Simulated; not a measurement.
# YbP2Ni2, a composed functional: a self-consistent calculation at fixed positions

Program: an electronic-structure code (development build), plane waves with its own PAW datasets. The cell is strained, with displaced atoms. It was generated, and needn't be a real material.

## Input

Lengths are in Å, energies in eV and positions fractional. Keys for the starting density, mixing and convergence are left out.

```yaml
crystal:
  lattice:
    - [0.095009, 3.922404, -0.031515]
    - [3.686277, 0.095009, 0.126862]
    - [1.736339, 2.047038, -4.684269]
  atoms:
    - { symbol: Yb, position: [0.921266, 0.935415, 0.054725] }
    - { symbol: P, position: [0.367753, 0.347122, 0.273553] }
    - { symbol: P, position: [0.639492, 0.716179, 0.71608] }
    - { symbol: Ni, position: [0.837677, 0.235066, 0.488146] }
    - { symbol: Ni, position: [0.217539, 0.757142, 0.508708] }
kpoints:
  mp_grid: { grid: [3, 3, 2], shift: [0, 0, 0] }
magnetization:
  spin_polarized: false
scf:
  occupations: { method: fermi_dirac }
hamiltonian:
  pseudopotentials: { kind: paw }
  xc: { exchange: pbe, correlation: pbe, exx: { coeff: 0.257 } }
basis:
  ecutwfc: 420
```

## Result

The hybrid ran on the mesh above. Its free energy and density were then corrected to a 5×5×4 mesh, by adding the change that a PBE run showed between the two meshes.

- Free energy: -26982.1724 eV per cell, -5396.4345 eV per atom (its zero depends on the PAW datasets)
- Valence electrons: 70
- k-points at the start of the run: 10
- Spin: not polarised

Electrons near each atom are the smooth valence density's integral over a sphere (radii in Å: Yb 1.40, P 1.39, Ni 1.38). The spheres may overlap, only waves up to 11 Å⁻¹ are summed, and the values aren't ionic charges.

| Atom | Electrons |
|---|---|
| Yb 1 | 22.31 |
| P 2 | 5.55 |
| P 3 | 5.43 |
| Ni 4 | 18.93 |
| Ni 5 | 18.71 |

Long-wave Fourier components of the smooth valence density, as its integral over the cell times exp(-iG·r), in electrons:

| h k l | d, Å | Re | Im |
|---|---|---|---|
| 0 0 1 | 4.723 | -14.1 | -7.18 |
| 1 0 1 | 3.643 | 5.92 | 4.25 |
| 1 0 0 | 3.595 | 23.6 | 6.85 |
| 0 1 0 | 3.507 | 16.8 | 7.54 |
| 0 1 1 | 3.351 | 10.1 | 1.57 |
| 1 1 1 | 2.752 | -9.24 | 11.3 |
| 1 -1 0 | 2.616 | -5.16 | 6.33 |
| 1 0 2 | 2.477 | 22.1 | -3.62 |
| 0 1 -1 | 2.476 | 12.5 | 9.42 |
| 1 0 -1 | 2.432 | 0.92 | 12.5 |
| 1 1 0 | 2.417 | 30.9 | 7.97 |
| 0 0 2 | 2.362 | 32.7 | -8.50 |
| 1 -1 1 | 2.349 | 34.3 | -7.86 |
| 1 1 2 | 2.340 | 36.8 | -0.12 |

This state isn't known to be the ground state.
